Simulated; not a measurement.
# TbAs, r2SCAN: a self-consistent calculation at fixed positions

Program: an electronic-structure code (development build), plane waves with its own PAW datasets. The cell is a slab in vacuum. It was generated, and needn't be a real material.

## Input

Lengths are in Å, energies in eV and positions fractional. Keys for the starting density, mixing and convergence are left out.

```yaml
crystal:
  lattice:
    - [4.156609, 0.0, 0.0]
    - [2.079662, 3.553745, 0.0]
    - [0.0, 0.0, 18.67659528]
  atoms:
    - { symbol: Tb, position: [0.076192, 0.084585, 0.45511507] }
    - { symbol: As, position: [0.766778, 0.752849, 0.54488493] }
kpoints:
  mp_grid: { grid: [5, 5, 1], shift: [0.0, 0.5, 0.0] }
magnetization:
  spin_polarized: false
scf:
  occupations: { method: methfessel_paxton, width: 0.207 }
hamiltonian:
  pseudopotentials: { kind: paw }
  xc: r2scan
efield:
  axis: 3
  dipole_correction: true
basis:
  ecutwfc: 500
```

## Result

- Free energy: -14815.6726 eV per cell, -7407.8363 eV per atom (its zero depends on the PAW datasets)
- Energy extrapolated to zero smearing: -14815.6856 eV per cell
- Valence electrons: 34
- k-points at the start of the run: 13
- Spin: not polarised

Electrons near each atom are the smooth valence density's integral over a sphere (radii in Å: Tb 1.40, As 1.40). The spheres may overlap, only waves up to 11 Å⁻¹ are summed, and the values aren't ionic charges.

| Atom | Electrons |
|---|---|
| Tb 1 | 16.74 |
| As 2 | 13.88 |

Long-wave Fourier components of the smooth valence density, as its integral over the cell times exp(-iG·r), in electrons:

| h k l | d, Å | Re | Im |
|---|---|---|---|
| 0 0 1 | 18.677 | -32.2 | -0.98 |
| 0 0 2 | 9.338 | 27.2 | 1.71 |
| 0 0 3 | 6.226 | -20.0 | -2.09 |
| 0 0 4 | 4.669 | 12.0 | 2.20 |
| 0 0 5 | 3.735 | -4.22 | -2.08 |
| 1 1 0 | 3.589 | -4.26 | -9.63 |
| 1 0 0 | 3.587 | 12.7 | 5.20 |
| 0 1 0 | 3.554 | 11.4 | 4.64 |
| 1 1 1 | 3.524 | 0.66 | 4.30 |
| 1 1 -1 | 3.524 | 7.46 | 14.0 |
| 1 0 1 | 3.523 | -16.8 | -7.81 |
| 1 0 -1 | 3.523 | -7.48 | -2.10 |
| 0 1 1 | 3.491 | -15.6 | -7.43 |
| 0 1 -1 | 3.491 | -6.02 | -1.41 |

This state isn't known to be the ground state.
